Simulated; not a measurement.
# La2Se4V2O2, a composed functional: a self-consistent calculation at fixed positions

Program: an electronic-structure code (development build), plane waves with its own PAW datasets. The cell is strained, with displaced atoms. It was generated, and needn't be a real material.

## Input

Lengths are in Å, energies in eV and positions fractional. Keys for the starting density, mixing and convergence are left out.

```yaml
crystal:
  lattice:
    - [-0.133234, 3.957711, -0.094939]
    - [5.995309, -2.179645, 0.142469]
    - [-0.108278, 0.205154, -8.672075]
  atoms:
    - { symbol: La, position: [0.231964, 0.443519, 0.805498] }
    - { symbol: La, position: [0.743075, 0.505407, 0.202309] }
    - { symbol: Se, position: [0.936096, 0.920246, 0.781367] }
    - { symbol: Se, position: [0.992506, 0.09396, 0.199896] }
    - { symbol: Se, position: [0.665054, 0.331162, 0.514518] }
    - { symbol: Se, position: [0.373038, 0.740638, 0.464599] }
    - { symbol: V, position: [0.476483, 0.027671, 0.991099] }
    - { symbol: V, position: [0.065535, 0.018036, 0.510336] }
    - { symbol: O, position: [0.668379, 0.332451, 0.93115] }
    - { symbol: O, position: [0.355398, 0.695112, 0.045109] }
kpoints:
  mp_grid: { grid: [5, 3, 2], shift: [0.0, 0.5, 0.0] }
magnetization:
  spin_polarized: false
scf:
  occupations: { method: fermi_dirac }
  lower_state_search: "off"
hamiltonian:
  pseudopotentials: { kind: paw }
  xc:
    exchange: { pbe: { weight: 1.0, kappa: 0.774, mu: 0.2022 } }
    correlation: { pbe: { weight: 1.0, beta: 0.0621 } }
basis:
  ecutwfc: 420
```

## Result

- Free energy: -41271.7356 eV per cell, -4127.1736 eV per atom (its zero depends on the PAW datasets)
- Energy extrapolated to zero smearing: -41271.5110 eV per cell
- Valence electrons: 124
- k-points at the start of the run: 16
- Spin: not polarised

Electrons near each atom are the smooth valence density's integral over a sphere (radii in Å: La 1.40, Se 1.40, V 1.40, O 0.95). The spheres may overlap, only waves up to 11 Å⁻¹ are summed, and the values aren't ionic charges.

| Atom | Electrons |
|---|---|
| La 1 | 8.22 |
| La 2 | 8.16 |
| Se 3 | 15.10 |
| Se 4 | 15.05 |
| Se 5 | 15.10 |
| Se 6 | 15.03 |
| V 7 | 12.26 |
| V 8 | 12.04 |
| O 9 | 5.73 |
| O 10 | 5.59 |

Long-wave Fourier components of the smooth valence density, as its integral over the cell times exp(-iG·r), in electrons:

| h k l | d, Å | Re | Im |
|---|---|---|---|
| 0 0 1 | 8.662 | -5.38 | 0.60 |
| 0 1 0 | 5.917 | 18.7 | -4.65 |
| 0 1 -1 | 4.947 | 7.99 | -5.00 |
| 0 1 1 | 4.828 | 1.19 | -1.51 |
| 0 0 2 | 4.331 | 19.9 | 2.01 |
| 1 -1 0 | 3.822 | 4.30 | -1.43 |
| 1 0 0 | 3.672 | 2.83 | 2.33 |
| 1 -1 1 | 3.567 | 2.01 | 8.31 |
| 0 1 -2 | 3.539 | 4.98 | 2.83 |
| 0 1 2 | 3.452 | -7.64 | -2.02 |
| 1 -1 -1 | 3.430 | -7.22 | -0.45 |
| 1 0 1 | 3.424 | -2.28 | 2.78 |
| 1 0 -1 | 3.340 | -1.89 | 0.09 |
| 0 2 0 | 2.959 | 10.3 | 5.70 |

This state isn't known to be the ground state.
